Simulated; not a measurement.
# H8W2Ag6, a composed functional: a self-consistent calculation at fixed positions

Program: an electronic-structure code (development build), plane waves with its own PAW datasets. The cell is a known structure type with other elements put in, at an estimated volume. It was generated, and needn't be a real material.

## Input

Lengths are in Å, energies in eV and positions fractional. Keys for the starting density, mixing and convergence are left out.

```yaml
crystal:
  lattice:
    - [6.33918, 0.0, 0.0]
    - [0.0, 5.490823, 0.0]
    - [0.0, 0.0, 5.259153]
  atoms:
    - { symbol: H, position: [0.5, 0.35974, 0.13075] }
    - { symbol: H, position: [0.0, 0.64026, 0.63075] }
    - { symbol: H, position: [0.2565, 0.13423, 0.63259] }
    - { symbol: H, position: [0.2435, 0.86577, 0.13259] }
    - { symbol: H, position: [0.7435, 0.13423, 0.63259] }
    - { symbol: H, position: [0.7565, 0.86577, 0.13259] }
    - { symbol: W, position: [0.5, 0.67035, 0.9906] }
    - { symbol: W, position: [0.0, 0.32965, 0.4906] }
    - { symbol: Ag, position: [0.5, 0.35189, 0.49937] }
    - { symbol: Ag, position: [0.0, 0.64811, 0.99937] }
    - { symbol: H, position: [0.5, 0.68123, 0.65521] }
    - { symbol: H, position: [0.0, 0.31877, 0.15521] }
    - { symbol: Ag, position: [0.2536, 0.17207, 0.9864] }
    - { symbol: Ag, position: [0.2464, 0.82793, 0.4864] }
    - { symbol: Ag, position: [0.7464, 0.17207, 0.9864] }
    - { symbol: Ag, position: [0.7536, 0.82793, 0.4864] }
kpoints:
  mp_grid: { grid: [3, 4, 4], shift: [0.0, 0.5, 0.0] }
magnetization:
  spin_polarized: false
scf:
  occupations: { method: fermi_dirac, width: 0.0827 }
  lower_state_search: "off"
hamiltonian:
  pseudopotentials: { kind: paw }
  xc: { exchange: r2scan, correlation: pbesol }
basis:
  ecutwfc: 500
```

## Result

- Free energy: -66613.6285 eV per cell, -4163.3518 eV per atom (its zero depends on the PAW datasets)
- Energy extrapolated to zero smearing: -66613.5387 eV per cell
- Valence electrons: 150
- k-points at the start of the run: 12
- Spin: not polarised

Electrons near each atom are the smooth valence density's integral over a sphere (radii in Å: H 0.66, W 1.40, Ag 1.40). The spheres may overlap, only waves up to 11 Å⁻¹ are summed, and the values aren't ionic charges.

| Atom | Electrons |
|---|---|
| H 1 | 0.71 |
| H 2 | 0.71 |
| H 3 | 0.68 |
| H 4 | 0.68 |
| H 5 | 0.68 |
| H 6 | 0.68 |
| W 7 | 12.22 |
| W 8 | 12.22 |
| Ag 9 | 18.08 |
| Ag 10 | 18.08 |
| H 11 | 0.74 |
| H 12 | 0.74 |
| Ag 13 | 18.14 |
| Ag 14 | 18.14 |
| Ag 15 | 18.14 |
| Ag 16 | 18.14 |

Long-wave Fourier components of the smooth valence density, as its integral over the cell times exp(-iG·r), in electrons:

| h k l | d, Å | Re | Im |
|---|---|---|---|
| 0 1 0 | 5.491 | 0.94 | 0.00 |
| 1 1 0 | 4.150 | 0.00 | 8.26 |
| 1 -1 0 | 4.150 | 0.00 | -8.26 |
| 1 0 1 | 4.048 | 9.34 | -1.37 |
| 1 0 -1 | 4.048 | 9.34 | 1.37 |
| 0 1 1 | 3.798 | 2.99 | -11.9 |
| 0 1 -1 | 3.798 | -2.99 | -11.9 |
| 1 1 1 | 3.258 | -8.57 | 0.16 |
| 1 1 -1 | 3.258 | -8.57 | -0.16 |
| 1 -1 1 | 3.258 | -8.57 | 0.16 |
| 1 -1 -1 | 3.258 | -8.57 | -0.16 |
| 2 0 0 | 3.170 | -10.7 | 0.00 |
| 0 2 0 | 2.745 | -41.4 | 0.00 |
| 2 1 0 | 2.745 | -45.6 | 0.00 |

This state isn't known to be the ground state.
